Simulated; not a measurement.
# Sn2Ni2Co2, PBE: a self-consistent calculation at fixed positions

Program: an electronic-structure code (development build), plane waves with its own PAW datasets. The cell is strained, with displaced atoms. It was generated, and needn't be a real material.

## Input

Lengths are in Å, energies in eV and positions fractional. Keys for the starting density, mixing and convergence are left out.

```yaml
crystal:
  lattice:
    - [2.0425, 3.493211, -0.008551]
    - [-1.992889, 3.464568, 0.009925]
    - [-0.023355, 0.001003, 4.993727]
  atoms:
    - { symbol: Sn, position: [0.334711, 0.286633, 0.253679] }
    - { symbol: Sn, position: [0.67183, 0.64251, 0.729491] }
    - { symbol: Ni, position: [0.364737, 0.319862, 0.750202] }
    - { symbol: Ni, position: [0.687909, 0.658509, 0.22148] }
    - { symbol: Co, position: [0.97904, 0.965599, 0.967107] }
    - { symbol: Co, position: [0.023092, 0.970467, 0.488207] }
kpoints:
  mp_grid: { grid: [5, 5, 4], shift: [0.0, 0.0, 0.5] }
magnetization:
  spin_polarized: false
scf:
  occupations: { method: fermi_dirac }
  lower_state_search: "off"
hamiltonian:
  pseudopotentials: { kind: paw }
  xc: pbe
basis:
  ecutwfc: 420
```

## Result

- Free energy: -33977.9856 eV per cell, -5662.9976 eV per atom (its zero depends on the PAW datasets)
- Energy extrapolated to zero smearing: -33977.9042 eV per cell
- Valence electrons: 98
- k-points at the start of the run: 50
- Spin: not polarised

Electrons near each atom are the smooth valence density's integral over a sphere (radii in Å: Sn 1.40, Ni 1.38, Co 1.39). The spheres may overlap, only waves up to 11 Å⁻¹ are summed, and the values aren't ionic charges.

| Atom | Electrons |
|---|---|
| Sn 1 | 13.01 |
| Sn 2 | 13.07 |
| Ni 3 | 18.56 |
| Ni 4 | 18.52 |
| Co 5 | 17.15 |
| Co 6 | 17.21 |

Long-wave Fourier components of the smooth valence density, as its integral over the cell times exp(-iG·r), in electrons:

| h k l | d, Å | Re | Im |
|---|---|---|---|
| 0 0 1 | 4.994 | 0.92 | 2.16 |
| 1 0 0 | 3.512 | 2.71 | 2.56 |
| 1 1 0 | 3.479 | 1.94 | 4.47 |
| 0 1 0 | 3.469 | 4.64 | 2.69 |
| 1 0 -1 | 2.883 | -8.67 | 6.80 |
| 1 0 1 | 2.862 | 7.56 | 2.95 |
| 0 1 1 | 2.860 | 8.13 | 1.66 |
| 1 1 1 | 2.855 | -13.1 | 8.77 |
| 1 1 -1 | 2.854 | 9.54 | -3.76 |
| 0 1 -1 | 2.838 | -10.0 | 1.73 |
| 0 0 2 | 2.497 | -15.8 | 0.52 |
| 1 0 -2 | 2.042 | 29.8 | -8.65 |
| 0 1 2 | 2.034 | 35.8 | 14.1 |
| 1 1 2 | 2.029 | 27.8 | 10.5 |

This state isn't known to be the ground state.
